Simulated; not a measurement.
# Tl2Ir2Pd, PBE: a self-consistent calculation at fixed positions

Program: an electronic-structure code (development build), plane waves with its own PAW datasets. The cell is a known structure type with other elements put in, at an estimated volume. It was generated, and needn't be a real material.

## Input

Lengths are in Å, energies in eV and positions fractional. Keys for the starting density, mixing and convergence are left out.

```yaml
crystal:
  lattice:
    - [0.0, 3.98716, 0.0]
    - [3.98716, 0.0, 0.0]
    - [1.99358, 1.99358, -6.351569]
  atoms:
    - { symbol: Tl, position: [0.3523, 0.3523, 0.2954] }
    - { symbol: Tl, position: [0.6477, 0.6477, 0.7046] }
    - { symbol: Ir, position: [0.75, 0.25, 0.5] }
    - { symbol: Ir, position: [0.25, 0.75, 0.5] }
    - { symbol: Pd, position: [0.0, 0.0, 0.0] }
kpoints:
  mp_grid: { grid: [5, 5, 3], shift: [0.0, 0.0, 0.0] }
magnetization:
  spin_polarized: false
scf:
  occupations: { method: fermi_dirac }
  lower_state_search: "off"
hamiltonian:
  pseudopotentials: { kind: paw }
  xc: pbe
basis:
  ecutwfc: 420
```

## Result

- Free energy: -53721.8686 eV per cell, -10744.3737 eV per atom (its zero depends on the PAW datasets)
- Energy extrapolated to zero smearing: -53721.7925 eV per cell
- Valence electrons: 78
- k-points at the start of the run: 24
- Spin: not polarised

Electrons near each atom are the smooth valence density's integral over a sphere (radii in Å: Tl 1.40, Ir 1.40, Pd 1.40). The spheres may overlap, only waves up to 11 Å⁻¹ are summed, and the values aren't ionic charges.

| Atom | Electrons |
|---|---|
| Tl 1 | 12.11 |
| Tl 2 | 12.11 |
| Ir 3 | 16.64 |
| Ir 4 | 16.64 |
| Pd 5 | 16.87 |

Long-wave Fourier components of the smooth valence density, as its integral over the cell times exp(-iG·r), in electrons:

| h k l | d, Å | Re | Im |
|---|---|---|---|
| 0 0 1 | 6.352 | -20.0 | 0.00 |
| 0 1 0 | 3.804 | 3.42 | 0.00 |
| 0 1 1 | 3.804 | 3.42 | 0.00 |
| 1 0 0 | 3.804 | 3.42 | 0.00 |
| 1 0 1 | 3.804 | 3.42 | 0.00 |
| 0 0 2 | 3.176 | 20.9 | 0.00 |
| 0 1 2 | 2.903 | 23.8 | 0.00 |
| 0 1 -1 | 2.903 | 23.8 | 0.00 |
| 1 0 2 | 2.903 | 23.8 | 0.00 |
| 1 0 -1 | 2.903 | 23.8 | 0.00 |
| 1 1 1 | 2.819 | 5.10 | 0.00 |
| 1 -1 0 | 2.819 | 5.10 | 0.00 |
| 1 1 0 | 2.577 | 23.8 | 0.00 |
| 1 -1 1 | 2.577 | 23.8 | 0.00 |

This state isn't known to be the ground state.
